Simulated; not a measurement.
# Ba2Co4O8, PBE +U: a self-consistent calculation at fixed positions

Program: an electronic-structure code (development build), plane waves with its own PAW datasets. The cell is a known structure type with other elements put in, at an estimated volume. It was generated, and needn't be a real material.

## Input

Lengths are in Å, energies in eV and positions fractional. Keys for the starting density, mixing and convergence are left out.

```yaml
crystal:
  lattice:
    - [2.59075768, 4.48731912, 0.0]
    - [-2.59075768, 4.48731912, 0.0]
    - [0.0, 0.0, 8.72540611]
  atoms:
    - { symbol: Ba, position: [0.0, 0.0, 0.25] }
    - { symbol: Ba, position: [0.0, 0.0, 0.75] }
    - { symbol: Co, position: [0.3333, 0.3334, 0.051], spin: 3.0 }
    - { symbol: Co, position: [0.6666, 0.6667, 0.551], spin: 3.0 }
    - { symbol: Co, position: [0.3333, 0.3334, 0.449], spin: -3.0 }
    - { symbol: Co, position: [0.6667, 0.6667, 0.949], spin: -3.0 }
    - { symbol: O, position: [0.3333, 0.3334, 0.25] }
    - { symbol: O, position: [0.6666, 0.6667, 0.75] }
    - { symbol: O, position: [0.343, 0.657, 0.0] }
    - { symbol: O, position: [0.343, 0.0, 0.5] }
    - { symbol: O, position: [0.0, 0.343, 0.0] }
    - { symbol: O, position: [0.657, 0.343, 0.5] }
    - { symbol: O, position: [0.657, 0.0, 0.0] }
    - { symbol: O, position: [0.0, 0.657, 0.5] }
kpoints:
  mp_grid: { grid: [4, 4, 2], shift: [0.0, 0.0, 0.5] }
magnetization:
  spin_polarized: true
scf:
  occupations: { method: methfessel_paxton, width: 0.041 }
hamiltonian:
  pseudopotentials: { kind: paw }
  xc: pbe
  hubbard:
    projectors: all-electron-ortho-atomic
    sites: [{ species: Co, l: d, u_eff: 4.83 }]
basis:
  ecutwfc: 420
```

## Result

- Free energy: -36932.7371 eV per cell, -2638.0527 eV per atom (its zero depends on the PAW datasets)
- Energy extrapolated to zero smearing: -36932.7371 eV per cell
- Valence electrons: 136
- k-points at the start of the run: 16
- Spin: collinear
- Total spin moment of the cell: about 0.0 μB

Electrons near each atom are the smooth valence density's integral over a sphere (radii in Å: Ba 1.40, Co 1.39, O 0.95). The spheres may overlap, only waves up to 11 Å⁻¹ are summed, and the values aren't ionic charges. The spin moments are the program's own, from other spheres that don't overlap.

| Atom | Electrons | Spin moment, μB |
|---|---|---|
| Ba 1 | 7.32 | 0.00 |
| Ba 2 | 7.32 | 0.00 |
| Co 3 | 18.42 | 2.50 |
| Co 4 | 18.42 | 2.50 |
| Co 5 | 18.42 | -2.50 |
| Co 6 | 18.42 | -2.50 |
| O 7 | 5.83 | 0.00 |
| O 8 | 5.83 | 0.00 |
| O 9 | 5.79 | 0.02 |
| O 10 | 5.79 | 0.03 |
| O 11 | 5.80 | 0.01 |
| O 12 | 5.80 | -0.01 |
| O 13 | 5.79 | -0.03 |
| O 14 | 5.79 | -0.02 |

Long-wave Fourier components of the smooth valence density, as its integral over the cell times exp(-iG·r), in electrons:

| h k l | d, Å | Re | Im |
|---|---|---|---|
| 0 1 0 | 4.487 | -23.4 | 0.02 |
| 1 0 0 | 4.487 | -23.4 | -0.01 |
| 1 1 0 | 4.487 | -23.4 | 0.01 |
| 0 0 2 | 4.363 | 55.9 | 0.00 |
| 0 1 1 | 3.990 | -24.2 | -0.03 |
| 0 1 -1 | 3.990 | 24.2 | 0.03 |
| 1 0 1 | 3.990 | -24.2 | 0.02 |
| 1 0 -1 | 3.990 | 24.3 | -0.01 |
| 1 1 1 | 3.990 | 24.2 | 0.02 |
| 1 1 -1 | 3.990 | -24.3 | -0.01 |
| 0 1 2 | 3.128 | -23.9 | 0.04 |
| 0 1 -2 | 3.128 | -23.9 | 0.04 |
| 1 0 2 | 3.128 | -23.9 | -0.04 |
| 1 0 -2 | 3.128 | -23.9 | 0.00 |

This state isn't known to be the ground state.
